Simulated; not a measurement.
# Se8Tb6, LDA: a self-consistent calculation at fixed positions

Program: an electronic-structure code (development build), plane waves with its own PAW datasets. The cell is a known structure type with other elements put in, then strained and with its atoms displaced. It was generated, and needn't be a real material.

## Input

Lengths are in Å, energies in eV and positions fractional. Keys for the starting density, mixing and convergence are left out.

```yaml
crystal:
  lattice:
    - [-4.626602, 4.493741, 4.60846]
    - [4.669232, -4.593866, 4.751215]
    - [4.721172, 4.688436, -4.708585]
  atoms:
    - { symbol: Se, position: [0.173389, 0.156697, 0.150737] }
    - { symbol: Se, position: [0.816936, 0.457526, 0.964447] }
    - { symbol: Se, position: [0.544286, 0.976126, 0.341406] }
    - { symbol: Se, position: [0.993155, 0.8299, 0.530146] }
    - { symbol: Se, position: [0.331429, 0.474748, 0.99496] }
    - { symbol: Se, position: [0.665387, 0.691599, 0.671874] }
    - { symbol: Se, position: [0.978956, 0.319401, 0.49643] }
    - { symbol: Se, position: [0.478516, 0.019639, 0.85739] }
    - { symbol: Tb, position: [0.275764, 0.594961, 0.374952] }
    - { symbol: Tb, position: [0.352957, 0.201991, 0.632168] }
    - { symbol: Tb, position: [0.790568, 0.89331, 0.147434] }
    - { symbol: Tb, position: [0.099457, 0.73107, 0.845893] }
    - { symbol: Tb, position: [0.547588, 0.329979, 0.216348] }
    - { symbol: Tb, position: [0.883429, 0.116669, 0.7696] }
kpoints:
  mp_grid: { grid: [3, 3, 3], shift: [0.0, 0.5, 0.0] }
magnetization:
  spin_polarized: false
scf:
  occupations: { method: fermi_dirac, width: 0.082 }
  lower_state_search: "off"
hamiltonian:
  pseudopotentials: { kind: paw }
  xc: lda
basis:
  ecutwfc: 420
```

## Result

- Free energy: -101461.3263 eV per cell, -7247.2376 eV per atom (its zero depends on the PAW datasets)
- Energy extrapolated to zero smearing: -101459.2597 eV per cell
- Valence electrons: 242
- k-points at the start of the run: 14
- Spin: not polarised

Electrons near each atom are the smooth valence density's integral over a sphere (radii in Å: Se 1.40, Tb 1.40). The spheres may overlap, only waves up to 11 Å⁻¹ are summed, and the values aren't ionic charges.

| Atom | Electrons |
|---|---|
| Se 1 | 15.13 |
| Se 2 | 14.91 |
| Se 3 | 14.93 |
| Se 4 | 14.98 |
| Se 5 | 14.98 |
| Se 6 | 15.01 |
| Se 7 | 14.92 |
| Se 8 | 15.01 |
| Tb 9 | 16.73 |
| Tb 10 | 16.75 |
| Tb 11 | 16.71 |
| Tb 12 | 16.73 |
| Tb 13 | 16.84 |
| Tb 14 | 16.77 |

Long-wave Fourier components of the smooth valence density, as its integral over the cell times exp(-iG·r), in electrons:

| h k l | d, Å | Re | Im |
|---|---|---|---|
| 0 1 0 | 6.659 | 10.7 | -10.3 |
| 0 0 1 | 6.632 | 4.76 | 7.56 |
| 0 1 -1 | 6.625 | 3.07 | -13.5 |
| 1 0 -1 | 6.597 | -0.65 | -14.3 |
| 1 -1 0 | 6.497 | 10.8 | 2.80 |
| 1 0 0 | 6.483 | 0.15 | -2.38 |
| 1 -1 -1 | 4.694 | -13.2 | -2.73 |
| 1 1 -1 | 4.679 | -8.99 | 7.44 |
| 1 -1 1 | 4.590 | 15.7 | -17.7 |
| 1 0 -2 | 3.845 | 14.9 | -9.47 |
| 0 1 1 | 3.841 | -16.6 | -0.46 |
| 1 1 -2 | 3.840 | 7.37 | -28.1 |
| 0 2 -1 | 3.837 | 1.85 | 24.2 |
| 0 1 -2 | 3.821 | -15.0 | 13.7 |

This state isn't known to be the ground state.
